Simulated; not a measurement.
# P2K6, LDA: a self-consistent calculation at fixed positions

Program: an electronic-structure code (development build), plane waves with its own PAW datasets. The cell matches entry 1537335 of the Crystallography Open Database, at 0.998 times its volume per atom.

## Input

Lengths are in Å, energies in eV and positions fractional. Keys for the starting density, mixing and convergence are left out.

```yaml
crystal:
  lattice:
    - [2.843717, 4.925462, 0.0]
    - [-2.843717, 4.925462, 0.0]
    - [0.0, 0.0, 10.043702]
  atoms:
    - { symbol: P, position: [0.3333, 0.3334, 0.25] }
    - { symbol: P, position: [0.6666, 0.6667, 0.75] }
    - { symbol: K, position: [0.3333, 0.3334, 0.5833] }
    - { symbol: K, position: [0.6666, 0.6667, 0.0833] }
    - { symbol: K, position: [0.3333, 0.3334, 0.9167] }
    - { symbol: K, position: [0.6667, 0.6667, 0.4167] }
    - { symbol: K, position: [0.0, 0.0, 0.25] }
    - { symbol: K, position: [0.0, 0.0, 0.75] }
kpoints:
  mp_grid: { grid: [4, 4, 2], shift: [0.0, 0.0, 0.5] }
magnetization:
  spin_polarized: false
scf:
  occupations: { method: fermi_dirac }
  lower_state_search: "off"
hamiltonian:
  pseudopotentials: { kind: paw }
  xc: lda
basis:
  ecutwfc: 420
```

## Result

- Free energy: -10431.6524 eV per cell, -1303.9566 eV per atom (its zero depends on the PAW datasets)
- Energy extrapolated to zero smearing: -10431.6450 eV per cell
- Valence electrons: 64
- k-points at the start of the run: 16
- Spin: not polarised

Electrons near each atom are the smooth valence density's integral over a sphere (radii in Å: P 1.39, K 1.40). The spheres may overlap, only waves up to 11 Å⁻¹ are summed, and the values aren't ionic charges.

| Atom | Electrons |
|---|---|
| P 1 | 4.17 |
| P 2 | 4.17 |
| K 3 | 7.84 |
| K 4 | 7.84 |
| K 5 | 7.84 |
| K 6 | 7.84 |
| K 7 | 7.86 |
| K 8 | 7.86 |

Long-wave Fourier components of the smooth valence density, as its integral over the cell times exp(-iG·r), in electrons:

| h k l | d, Å | Re | Im |
|---|---|---|---|
| 0 0 2 | 5.022 | -7.88 | 0.00 |
| 0 1 0 | 4.926 | -3.88 | 0.01 |
| 1 0 0 | 4.926 | -3.88 | 0.00 |
| 1 1 0 | 4.926 | -3.87 | 0.00 |
| 0 1 1 | 4.422 | 5.42 | 0.00 |
| 0 1 -1 | 4.422 | -5.42 | 0.00 |
| 1 0 1 | 4.422 | 5.42 | 0.00 |
| 1 0 -1 | 4.422 | -5.43 | 0.00 |
| 1 1 1 | 4.422 | -5.42 | 0.00 |
| 1 1 -1 | 4.422 | 5.43 | 0.00 |
| 0 1 2 | 3.516 | -14.8 | 0.00 |
| 0 1 -2 | 3.516 | -14.8 | 0.00 |
| 1 0 2 | 3.516 | -14.8 | 0.00 |
| 1 0 -2 | 3.516 | -14.8 | 0.00 |

This state isn't known to be the ground state.
